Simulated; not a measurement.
# BaCu2As2O8, PBEsol: a self-consistent calculation at fixed positions

Program: an electronic-structure code (development build), plane waves with its own PAW datasets. The cell is a known structure type with other elements put in, at an estimated volume. It was generated, and needn't be a real material.

## Input

Lengths are in Å, energies in eV and positions fractional. Keys for the starting density, mixing and convergence are left out.

```yaml
crystal:
  lattice:
    - [5.02000051, 0.0, 0.0]
    - [-2.51000025, 4.3474479, 0.0]
    - [-2.51000025, 1.44914627, 8.00087051]
  atoms:
    - { symbol: Ba, position: [0.0, 0.0, 0.0] }
    - { symbol: Cu, position: [0.17021, 0.82979, 0.51063] }
    - { symbol: Cu, position: [0.82979, 0.17021, 0.48937] }
    - { symbol: As, position: [0.57459, 0.42541, 0.72387] }
    - { symbol: As, position: [0.42541, 0.57459, 0.27613] }
    - { symbol: O, position: [0.63963, 0.36037, 0.91899] }
    - { symbol: O, position: [0.36037, 0.63963, 0.08101] }
    - { symbol: O, position: [0.56509, 0.15041, 0.65877] }
    - { symbol: O, position: [0.84959, 0.75591, 0.65877] }
    - { symbol: O, position: [0.24409, 0.43491, 0.65877] }
    - { symbol: O, position: [0.43491, 0.84959, 0.34123] }
    - { symbol: O, position: [0.15041, 0.24409, 0.34123] }
    - { symbol: O, position: [0.75591, 0.56509, 0.34123] }
kpoints:
  mp_grid: { grid: [4, 4, 3], shift: [0.5, 0.5, 0.0] }
magnetization:
  spin_polarized: false
scf:
  occupations: { method: cold, width: 0.1296 }
  lower_state_search: "off"
hamiltonian:
  pseudopotentials: { kind: paw }
  xc: pbesol
basis:
  ecutwfc: 420
```

## Result

- Free energy: -33147.4541 eV per cell, -2549.8042 eV per atom (its zero depends on the PAW datasets)
- Energy extrapolated to zero smearing: -33147.4554 eV per cell
- Valence electrons: 126
- k-points at the start of the run: 24
- Spin: not polarised

Electrons near each atom are the smooth valence density's integral over a sphere (radii in Å: Ba 1.40, Cu 1.40, As 1.40, O 0.95). The spheres may overlap, only waves up to 11 Å⁻¹ are summed, and the values aren't ionic charges.

| Atom | Electrons |
|---|---|
| Ba 1 | 7.27 |
| Cu 2 | 18.34 |
| Cu 3 | 18.34 |
| As 4 | 18.45 |
| As 5 | 18.45 |
| O 6 | 5.90 |
| O 7 | 5.90 |
| O 8 | 5.85 |
| O 9 | 5.85 |
| O 10 | 5.85 |
| O 11 | 5.85 |
| O 12 | 5.85 |
| O 13 | 5.85 |

Long-wave Fourier components of the smooth valence density, as its integral over the cell times exp(-iG·r), in electrons:

| h k l | d, Å | Re | Im |
|---|---|---|---|
| 0 0 1 | 8.001 | -41.0 | 0.00 |
| 0 1 0 | 4.278 | -9.60 | 0.00 |
| 1 0 0 | 4.278 | -9.60 | 0.00 |
| 1 -1 -1 | 4.278 | -9.60 | 0.00 |
| 1 0 -1 | 4.088 | 3.06 | 0.00 |
| 1 -1 0 | 4.088 | 3.07 | 0.00 |
| 0 1 1 | 4.088 | 3.06 | 0.00 |
| 0 0 2 | 4.000 | 8.08 | 0.00 |
| 0 1 -1 | 3.521 | -24.4 | 0.00 |
| 1 0 1 | 3.521 | -24.4 | 0.00 |
| 1 -1 -2 | 3.521 | -24.4 | 0.00 |
| 1 0 -2 | 3.222 | 38.1 | 0.00 |
| 1 -1 1 | 3.222 | 38.1 | 0.00 |
| 0 1 2 | 3.222 | 38.1 | 0.00 |

This state isn't known to be the ground state.
